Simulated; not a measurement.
# Mg2C2O6, PBE: a self-consistent calculation at fixed positions

Program: an electronic-structure code (development build), plane waves with its own PAW datasets. The cell is strained, with displaced atoms. It was generated, and needn't be a real material.

## Input

Lengths are in Å, energies in eV and positions fractional. Keys for the starting density, mixing and convergence are left out.

```yaml
crystal:
  lattice:
    - [2.280734, 3.954319, 0.001468]
    - [-2.283097, 3.955684, 0.001306]
    - [0.000963, -2.634937, 4.931931]
  atoms:
    - { symbol: Mg, position: [0.006185, 0.024965, 0.022948] }
    - { symbol: Mg, position: [0.491056, 0.526843, 0.489265] }
    - { symbol: C, position: [0.28794, 0.242644, 0.775549] }
    - { symbol: C, position: [0.739266, 0.764424, 0.249864] }
    - { symbol: O, position: [0.51972, 0.97131, 0.748634] }
    - { symbol: O, position: [0.249121, 0.557958, 0.756204] }
    - { symbol: O, position: [0.973752, 0.258712, 0.77429] }
    - { symbol: O, position: [0.456774, 0.048944, 0.233378] }
    - { symbol: O, position: [0.767624, 0.471332, 0.257912] }
    - { symbol: O, position: [0.0284, 0.747538, 0.254342] }
kpoints:
  mp_grid: { grid: [5, 5, 4], shift: [0.0, 0.5, 0.5] }
magnetization:
  spin_polarized: false
scf:
  occupations: { method: fermi_dirac }
  lower_state_search: "off"
hamiltonian:
  pseudopotentials: { kind: paw }
  xc: pbe
basis:
  ecutwfc: 420
```

## Result

- Free energy: -7757.8397 eV per cell, -775.7840 eV per atom (its zero depends on the PAW datasets)
- Energy extrapolated to zero smearing: -7757.8397 eV per cell
- Valence electrons: 64
- k-points at the start of the run: 50
- Spin: not polarised

Electrons near each atom are the smooth valence density's integral over a sphere (radii in Å: Mg 1.40, C 1.06, O 0.95). The spheres may overlap, only waves up to 11 Å⁻¹ are summed, and the values aren't ionic charges.

| Atom | Electrons |
|---|---|
| Mg 1 | 9.90 |
| Mg 2 | 9.71 |
| C 3 | 5.80 |
| C 4 | 5.93 |
| O 5 | 6.21 |
| O 6 | 5.86 |
| O 7 | 5.89 |
| O 8 | 6.02 |
| O 9 | 6.04 |
| O 10 | 6.06 |

Long-wave Fourier components of the smooth valence density, as its integral over the cell times exp(-iG·r), in electrons:

| h k l | d, Å | Re | Im |
|---|---|---|---|
| 0 0 1 | 4.933 | 1.57 | -1.77 |
| 0 1 0 | 3.820 | 0.01 | 0.33 |
| 1 1 -1 | 3.820 | -0.89 | -0.66 |
| 1 0 0 | 3.819 | 0.04 | -1.55 |
| 1 1 0 | 3.489 | 4.03 | -2.30 |
| 0 1 -1 | 3.487 | 6.05 | -3.23 |
| 1 0 -1 | 3.485 | 4.42 | 0.97 |
| 0 1 1 | 2.702 | 21.1 | -3.62 |
| 1 0 1 | 2.701 | 22.1 | -1.95 |
| 1 1 -2 | 2.701 | 21.0 | -1.94 |
| 0 0 2 | 2.466 | -13.5 | 0.72 |
| 1 1 1 | 2.370 | -0.58 | -1.34 |
| 0 1 -2 | 2.369 | -0.87 | 3.77 |
| 1 0 -2 | 2.369 | -0.11 | 0.48 |

This state isn't known to be the ground state.
